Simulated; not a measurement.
# Fe2Se2O6, PBEsol +U: a self-consistent calculation at fixed positions

Program: an electronic-structure code (development build), plane waves with its own PAW datasets. The cell is a known structure type with other elements put in, at an estimated volume. It was generated, and needn't be a real material.

## Input

Lengths are in Å, energies in eV and positions fractional. Keys for the starting density, mixing and convergence are left out.

```yaml
crystal:
  lattice:
    - [5.36025261, 0.0, 0.0]
    - [-2.6801258, 4.64211805, 0.0]
    - [-2.6801258, 1.54737268, 5.86481503]
  atoms:
    - { symbol: Fe, position: [0.0, 0.0, 0.0], spin: 4.0 }
    - { symbol: Fe, position: [0.5, 0.5, 0.5], spin: 4.0 }
    - { symbol: Se, position: [0.25, 0.75, 0.75], spin: 0.0 }
    - { symbol: Se, position: [0.75, 0.25, 0.25], spin: 0.0 }
    - { symbol: O, position: [0.52427, 0.75, 0.75], spin: 0.0 }
    - { symbol: O, position: [0.25, 0.02427, 0.75], spin: 0.0 }
    - { symbol: O, position: [0.97573, 0.47573, 0.75], spin: 0.0 }
    - { symbol: O, position: [0.47573, 0.25, 0.25], spin: 0.0 }
    - { symbol: O, position: [0.75, 0.97573, 0.25], spin: 0.0 }
    - { symbol: O, position: [0.02427, 0.52427, 0.25], spin: 0.0 }
kpoints:
  mp_grid: { grid: [4, 4, 3], shift: [0.5, 0.5, 0.5] }
magnetization:
  spin_polarized: true
scf:
  occupations: { method: fermi_dirac, width: 0.1163 }
  lower_state_search: full
hamiltonian:
  pseudopotentials: { kind: paw }
  xc: pbesol
  hubbard:
    projectors: all-electron-ortho-atomic
    sites:
      - { species: Fe, l: d, u_eff: 5.75 }
      - { species: O, l: p, u_eff: 0.0 }
    v: [{ species: [Fe, O], l: [d, p], v: 1.39, r_cut: 2.941 }]
basis:
  ecutwfc: 420
```

## Result

- Free energy: -23085.2222 eV per cell, -2308.5222 eV per atom (its zero depends on the PAW datasets)
- Energy extrapolated to zero smearing: -23085.1393 eV per cell
- Valence electrons: 100
- k-points at the start of the run: 24 (the crystal's symmetry wasn't imposed)
- Spin: collinear
- Total spin moment of the cell: about 0.0 μB

Electrons near each atom are the smooth valence density's integral over a sphere (radii in Å: Fe 1.40, Se 1.40, O 0.95). The spheres may overlap, only waves up to 11 Å⁻¹ are summed, and the values aren't ionic charges. The spin moments are the program's own, from other spheres that don't overlap.

| Atom | Electrons | Spin moment, μB |
|---|---|---|
| Fe 1 | 14.94 | -2.77 |
| Fe 2 | 14.94 | 2.77 |
| Se 3 | 19.95 | 0.00 |
| Se 4 | 19.95 | 0.00 |
| O 5 | 6.01 | 0.00 |
| O 6 | 6.01 | 0.00 |
| O 7 | 6.02 | 0.00 |
| O 8 | 6.01 | 0.00 |
| O 9 | 6.01 | 0.00 |
| O 10 | 6.02 | 0.00 |

Long-wave Fourier components of the smooth valence density, as its integral over the cell times exp(-iG·r), in electrons:

| h k l | d, Å | Re | Im |
|---|---|---|---|
| 0 1 1 | 4.106 | -5.65 | 0.00 |
| 1 0 -1 | 4.106 | -5.65 | 0.00 |
| 1 -1 0 | 4.106 | -5.65 | 0.00 |
| 0 1 -1 | 3.193 | 52.0 | 0.00 |
| 1 0 1 | 3.193 | 52.0 | 0.00 |
| 1 -1 -2 | 3.193 | 52.1 | 0.00 |
| 0 0 2 | 2.932 | -24.4 | 0.00 |
| 0 1 2 | 2.804 | 0.07 | 0.00 |
| 1 0 -2 | 2.804 | -0.07 | 0.00 |
| 1 1 0 | 2.680 | 31.0 | 0.00 |
| 1 -2 -1 | 2.680 | 31.0 | 0.00 |
| 2 -1 -1 | 2.680 | 31.0 | 0.00 |
| 1 1 1 | 2.438 | 17.2 | 0.00 |
| 1 1 -1 | 2.438 | -17.2 | 0.00 |

This state isn't known to be the ground state.
